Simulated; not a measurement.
# Rh2V2, LDA: a self-consistent calculation at fixed positions

Program: an electronic-structure code (development build), plane waves with its own PAW datasets. The cell is strained, with displaced atoms. It was generated, and needn't be a real material.

## Input

Lengths are in Å, energies in eV and positions fractional. Keys for the starting density, mixing and convergence are left out.

```yaml
crystal:
  lattice:
    - [5.621136, 0.005501, -0.019444]
    - [0.00275, 2.7852, 0.006683]
    - [-0.012714, 0.008739, 3.639514]
  atoms:
    - { symbol: Rh, position: [0.973293, 0.985331, 0.004589], spin: 1, spin_axis: [0.79772, -0.28566, -0.53108] }
    - { symbol: Rh, position: [0.504695, 0.030823, 0.986662], spin: 1, spin_axis: [-0.62109, -0.12859, 0.77312] }
    - { symbol: V, position: [0.287963, 0.470571, 0.463413], spin: 2, spin_axis: [-0.34704, -0.72196, 0.59861] }
    - { symbol: V, position: [0.755658, 0.500786, 0.493533], spin: 2, spin_axis: [0.5119, -0.71895, -0.47017] }
kpoints:
  mp_grid: { grid: [3, 6, 5], shift: [0.0, 0.0, 0.5] }
magnetization:
  noncollinear: true
  spin_orbit: false
scf:
  occupations: { method: fermi_dirac }
hamiltonian:
  pseudopotentials: { kind: paw }
  xc: lda
basis:
  ecutwfc: 420
```

## Result

- Free energy: -18279.0834 eV per cell, -4569.7708 eV per atom (its zero depends on the PAW datasets)
- Energy extrapolated to zero smearing: -18278.9925 eV per cell
- Valence electrons: 60
- k-points at the start of the run: 90
- Spin: spinor wavefunctions, with every site's spin moment under 0.01 μB

Electrons near each atom are the smooth valence density's integral over a sphere (radii in Å: Rh 1.40, V 1.40). The spheres may overlap, only waves up to 11 Å⁻¹ are summed, and the values aren't ionic charges.

| Atom | Electrons |
|---|---|
| Rh 1 | 16.40 |
| Rh 2 | 16.53 |
| V 3 | 12.31 |
| V 4 | 12.44 |

Long-wave Fourier components of the smooth valence density, as the integral over the cell of the density times exp(-iG·r), in electrons:

| h k l | d, Å | Re | Im |
|---|---|---|---|
| 1 0 0 | 5.621 | -2.46 | 3.22 |
| 0 0 1 | 3.639 | 5.89 | -1.88 |
| 1 0 -1 | 3.065 | 3.06 | 2.46 |
| 1 0 1 | 3.045 | 0.06 | 0.90 |
| 2 0 0 | 2.811 | 4.71 | 6.99 |
| 0 1 0 | 2.785 | 4.21 | -2.43 |
| 1 1 0 | 2.498 | 0.04 | 4.28 |
| 1 -1 0 | 2.494 | 2.83 | -1.44 |
| 2 0 -1 | 2.232 | 26.1 | -3.20 |
| 2 0 1 | 2.217 | 27.4 | 0.76 |
| 0 1 1 | 2.217 | 27.4 | 2.43 |
| 0 1 -1 | 2.207 | 27.5 | -1.74 |
| 1 -1 -1 | 2.064 | -3.18 | 1.39 |
| 1 1 1 | 2.061 | 0.88 | 2.66 |

This state isn't known to be the ground state.
